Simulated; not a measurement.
# SY, PBE0: a self-consistent calculation at fixed positions

Program: an electronic-structure code (development build), plane waves with its own PAW datasets. The cell is a known structure type with other elements put in, at an estimated volume. It was generated, and needn't be a real material.

## Input

Lengths are in Å, energies in eV and positions fractional. Keys for the starting density, mixing and convergence are left out.

```yaml
crystal:
  lattice:
    - [3.970512, 0.0, 0.0]
    - [0.0, 3.970512, 0.0]
    - [0.0, 0.0, 3.970512]
  atoms:
    - { symbol: S, position: [0.0, 0.0, 0.0] }
    - { symbol: "Y", position: [0.5, 0.5, 0.5] }
kpoints:
  mp_grid: { grid: [3, 3, 3], shift: [0, 0, 0] }
magnetization:
  spin_polarized: false
scf:
  occupations: { method: fermi_dirac }
hamiltonian:
  pseudopotentials: { kind: paw }
  xc: pbe0
basis:
  ecutwfc: 420
```

## Result

The hybrid ran on the mesh above. Its free energy and density were then corrected to a 5×5×5 mesh, by adding the change that a PBE run showed between the two meshes.

- Free energy: -4755.1881 eV per cell, -2377.5941 eV per atom (its zero depends on the PAW datasets)
- Valence electrons: 17
- k-points at the start of the run: 4
- Spin: not polarised

Electrons near each atom are the smooth valence density's integral over a sphere (radii in Å: S 1.32, Y 1.40). The spheres may overlap, only waves up to 11 Å⁻¹ are summed, and the values aren't ionic charges.

| Atom | Electrons |
|---|---|
| S 1 | 5.11 |
| Y 2 | 8.57 |

Long-wave Fourier components of the smooth valence density, as its integral over the cell times exp(-iG·r), in electrons:

| h k l | d, Å | Re | Im |
|---|---|---|---|
| 0 0 1 | 3.970 | -2.82 | 0.00 |
| 0 1 0 | 3.970 | -2.82 | 0.00 |
| 1 0 0 | 3.970 | -2.82 | 0.00 |
| 0 1 1 | 2.808 | 7.05 | 0.00 |
| 0 1 -1 | 2.808 | 7.05 | 0.00 |
| 1 0 1 | 2.808 | 7.05 | 0.00 |
| 1 0 -1 | 2.808 | 7.05 | 0.00 |
| 1 1 0 | 2.808 | 7.05 | 0.00 |
| 1 -1 0 | 2.808 | 7.05 | 0.00 |
| 1 1 1 | 2.292 | -2.39 | 0.00 |
| 1 1 -1 | 2.292 | -2.39 | 0.00 |
| 1 -1 1 | 2.292 | -2.39 | 0.00 |
| 1 -1 -1 | 2.292 | -2.39 | 0.00 |
| 0 0 2 | 1.985 | 3.60 | 0.00 |

This state isn't known to be the ground state.
